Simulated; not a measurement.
# Sr2B4Ir4, PBE: a self-consistent calculation at fixed positions

Program: an electronic-structure code (development build), plane waves with its own PAW datasets. The cell is a slab in vacuum. It was generated, and needn't be a real material.

## Input

Lengths are in Å, energies in eV and positions fractional. Keys for the starting density, mixing and convergence are left out.

```yaml
crystal:
  lattice:
    - [5.231359, 0.0, 0.0]
    - [-1.72229, -5.72379, 0.0]
    - [0.0, 0.0, 12.137635]
  atoms:
    - { symbol: Sr, position: [0.395578, 0.664563, 0.32724], spin: 0.0 }
    - { symbol: Sr, position: [0.563824, 0.451684, 0.048799], spin: 0.0 }
    - { symbol: B, position: [0.897961, 0.783937, 0.20629], spin: 0.0 }
    - { symbol: B, position: [0.450479, 0.917946, 0.073979], spin: 0.0 }
    - { symbol: B, position: [0.051229, 0.323403, 0.171726], spin: 0.0 }
    - { symbol: B, position: [0.507172, 0.194655, 0.302572], spin: 0.0 }
    - { symbol: Ir, position: [0.10926, 0.639153, 0.092412], spin: 1.0 }
    - { symbol: Ir, position: [0.22188, 0.059474, 0.190256], spin: 1.0 }
    - { symbol: Ir, position: [0.835668, 0.472585, 0.286207], spin: 1.0 }
    - { symbol: Ir, position: [0.72912, 0.04117, 0.185779], spin: 1.0 }
kpoints:
  mp_grid: { grid: [4, 3, 1], shift: [0.0, 0.0, 0.0] }
magnetization:
  spin_polarized: true
scf:
  occupations: { method: methfessel_paxton, width: 0.0272 }
hamiltonian:
  pseudopotentials: { kind: paw }
  xc: pbe
basis:
  ecutwfc: 420
```

## Result

- Free energy: -55452.9827 eV per cell, -5545.2983 eV per atom (its zero depends on the PAW datasets)
- Energy extrapolated to zero smearing: -55452.9829 eV per cell
- Valence electrons: 100
- k-points at the start of the run: 7
- Spin: collinear, with every site's spin moment under 0.01 μB

Electrons near each atom are the smooth valence density's integral over a sphere (radii in Å: Sr 1.40, B 1.15, Ir 1.40). The spheres may overlap, only waves up to 11 Å⁻¹ are summed, and the values aren't ionic charges.

| Atom | Electrons |
|---|---|
| Sr 1 | 8.16 |
| Sr 2 | 8.16 |
| B 3 | 3.56 |
| B 4 | 3.08 |
| B 5 | 3.42 |
| B 6 | 3.06 |
| Ir 7 | 16.35 |
| Ir 8 | 16.65 |
| Ir 9 | 16.36 |
| Ir 10 | 16.68 |

Long-wave Fourier components of the smooth valence density, as its integral over the cell times exp(-iG·r), in electrons:

| h k l | d, Å | Re | Im |
|---|---|---|---|
| 0 0 1 | 12.138 | 30.9 | -75.9 |
| 0 0 2 | 6.069 | -30.5 | -29.7 |
| 0 1 0 | 5.724 | -4.94 | 3.05 |
| 0 1 1 | 5.177 | 1.18 | 1.01 |
| 0 1 -1 | 5.177 | 2.91 | 4.75 |
| 1 0 0 | 5.010 | 6.01 | 1.73 |
| 1 0 1 | 4.631 | 8.31 | -12.4 |
| 1 0 -1 | 4.631 | 0.00 | 1.06 |
| 1 -1 0 | 4.460 | -17.0 | -10.0 |
| 1 -1 1 | 4.186 | -11.3 | 8.50 |
| 1 -1 -1 | 4.186 | 2.38 | -16.9 |
| 0 1 2 | 4.164 | -11.3 | -6.35 |
| 0 1 -2 | 4.164 | -11.8 | 22.6 |
| 0 0 3 | 4.046 | -8.49 | 3.51 |

This state isn't known to be the ground state.
